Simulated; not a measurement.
# NaNbO3, r2SCAN: a self-consistent calculation at fixed positions

Program: an electronic-structure code (development build), plane waves with its own PAW datasets. The cell matches entry 5910011 of the Crystallography Open Database, at 0.976 times its volume per atom.

## Input

Lengths are in Å, energies in eV and positions fractional. Keys for the starting density, mixing and convergence are left out.

```yaml
crystal:
  lattice:
    - [3.858525, 0.0, 0.0]
    - [0.0, 3.858525, 0.0]
    - [0.0, 0.0, 3.858525]
  atoms:
    - { symbol: Na, position: [0.0, 0.0, 0.0] }
    - { symbol: Nb, position: [0.5, 0.5, 0.5] }
    - { symbol: O, position: [0.5, 0.5, 0.0] }
    - { symbol: O, position: [0.0, 0.5, 0.5] }
    - { symbol: O, position: [0.5, 0.0, 0.5] }
kpoints:
  mp_grid: { grid: [5, 5, 5], shift: [0.5, 0.5, 0.5] }
magnetization:
  spin_polarized: false
scf:
  occupations: { method: gaussian, width: 0.0107 }
  lower_state_search: "off"
hamiltonian:
  pseudopotentials: { kind: paw }
  xc: r2scan
basis:
  ecutwfc: 500
```

## Result

- Free energy: -7763.5497 eV per cell, -1552.7099 eV per atom (its zero depends on the PAW datasets)
- Energy extrapolated to zero smearing: -7763.5497 eV per cell
- Valence electrons: 40
- k-points at the start of the run: 10
- Spin: not polarised

Electrons near each atom are the smooth valence density's integral over a sphere (radii in Å: Na 1.40, Nb 1.40, O 0.95). The spheres may overlap, only waves up to 11 Å⁻¹ are summed, and the values aren't ionic charges.

| Atom | Electrons |
|---|---|
| Na 1 | 8.25 |
| Nb 2 | 12.46 |
| O 3 | 5.86 |
| O 4 | 5.86 |
| O 5 | 5.86 |

Long-wave Fourier components of the smooth valence density, as its integral over the cell times exp(-iG·r), in electrons:

| h k l | d, Å | Re | Im |
|---|---|---|---|
| 0 0 1 | 3.858 | -6.12 | 0.00 |
| 0 1 0 | 3.858 | -6.12 | 0.00 |
| 1 0 0 | 3.858 | -6.12 | 0.00 |
| 0 1 1 | 2.728 | 8.03 | 0.00 |
| 0 1 -1 | 2.728 | 8.03 | 0.00 |
| 1 0 1 | 2.728 | 8.03 | 0.00 |
| 1 0 -1 | 2.728 | 8.03 | 0.00 |
| 1 1 0 | 2.728 | 8.03 | 0.00 |
| 1 -1 0 | 2.728 | 8.03 | 0.00 |
| 1 1 1 | 2.228 | 11.8 | 0.00 |
| 1 1 -1 | 2.228 | 11.8 | 0.00 |
| 1 -1 1 | 2.228 | 11.8 | 0.00 |
| 1 -1 -1 | 2.228 | 11.8 | 0.00 |
| 0 0 2 | 1.929 | 17.5 | 0.00 |

This state isn't known to be the ground state.
